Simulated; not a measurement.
# Cd2Cu2F8, r2SCAN: a self-consistent calculation at fixed positions

Program: an electronic-structure code (development build), plane waves with its own PAW datasets. The cell is strained, with displaced atoms. It was generated, and needn't be a real material.

## Input

Lengths are in Å, energies in eV and positions fractional. Keys for the starting density, mixing and convergence are left out.

```yaml
crystal:
  lattice:
    - [-0.007426, 5.145701, 0.005477]
    - [5.169125, -0.007426, -0.003236]
    - [2.583983, 2.563834, -5.000346]
  atoms:
    - { symbol: Cd, position: [0.252656, 0.244259, 0.510642] }
    - { symbol: Cd, position: [0.753054, 0.764281, 0.490978] }
    - { symbol: Cu, position: [0.50741, 0.999279, 0.020206] }
    - { symbol: Cu, position: [0.982884, 0.462109, 0.994655] }
    - { symbol: F, position: [0.793428, 0.292835, 0.785862] }
    - { symbol: F, position: [0.318615, 0.440857, 0.733481] }
    - { symbol: F, position: [0.448714, 0.917244, 0.753285] }
    - { symbol: F, position: [0.951297, 0.826378, 0.748133] }
    - { symbol: F, position: [0.701699, 0.571637, 0.249036] }
    - { symbol: F, position: [0.186496, 0.690408, 0.258142] }
    - { symbol: F, position: [0.042472, 0.191508, 0.264746] }
    - { symbol: F, position: [0.56614, 0.056055, 0.265867] }
kpoints:
  mp_grid: { grid: [4, 4, 4], shift: [0.0, 0.0, 0.5] }
magnetization:
  spin_polarized: false
scf:
  occupations: { method: gaussian, width: 0.0388 }
  lower_state_search: "off"
hamiltonian:
  pseudopotentials: { kind: paw }
  xc: r2scan
basis:
  ecutwfc: 500
```

## Result

- Free energy: -36277.3369 eV per cell, -3023.1114 eV per atom (its zero depends on the PAW datasets)
- Energy extrapolated to zero smearing: -36277.3294 eV per cell
- Valence electrons: 134
- k-points at the start of the run: 32
- Spin: not polarised

Electrons near each atom are the smooth valence density's integral over a sphere (radii in Å: Cd 1.40, Cu 1.40, F 0.96). The spheres may overlap, only waves up to 11 Å⁻¹ are summed, and the values aren't ionic charges.

| Atom | Electrons |
|---|---|
| Cd 1 | 18.68 |
| Cd 2 | 18.77 |
| Cu 3 | 19.65 |
| Cu 4 | 19.20 |
| F 5 | 6.82 |
| F 6 | 6.79 |
| F 7 | 6.75 |
| F 8 | 6.77 |
| F 9 | 6.76 |
| F 10 | 6.76 |
| F 11 | 6.80 |
| F 12 | 6.82 |

Long-wave Fourier components of the smooth valence density, as its integral over the cell times exp(-iG·r), in electrons:

| h k l | d, Å | Re | Im |
|---|---|---|---|
| 0 0 1 | 5.002 | -0.85 | -1.50 |
| 0 1 1 | 4.595 | 0.06 | -6.29 |
| 0 1 0 | 4.590 | 3.55 | -2.89 |
| 1 0 0 | 4.580 | -0.04 | 3.87 |
| 1 0 1 | 4.572 | 3.41 | 5.39 |
| 1 -1 0 | 3.652 | -8.58 | 4.87 |
| 1 1 1 | 3.642 | -6.57 | -3.53 |
| 1 -1 -1 | 2.953 | -55.9 | -0.88 |
| 1 -1 1 | 2.946 | -56.4 | 4.05 |
| 1 1 0 | 2.945 | -52.3 | -2.32 |
| 1 1 2 | 2.943 | -52.5 | 0.60 |
| 0 1 2 | 2.804 | 0.26 | -7.31 |
| 1 0 -1 | 2.801 | -2.12 | 3.24 |
| 0 1 -1 | 2.800 | -3.43 | -2.14 |

This state isn't known to be the ground state.
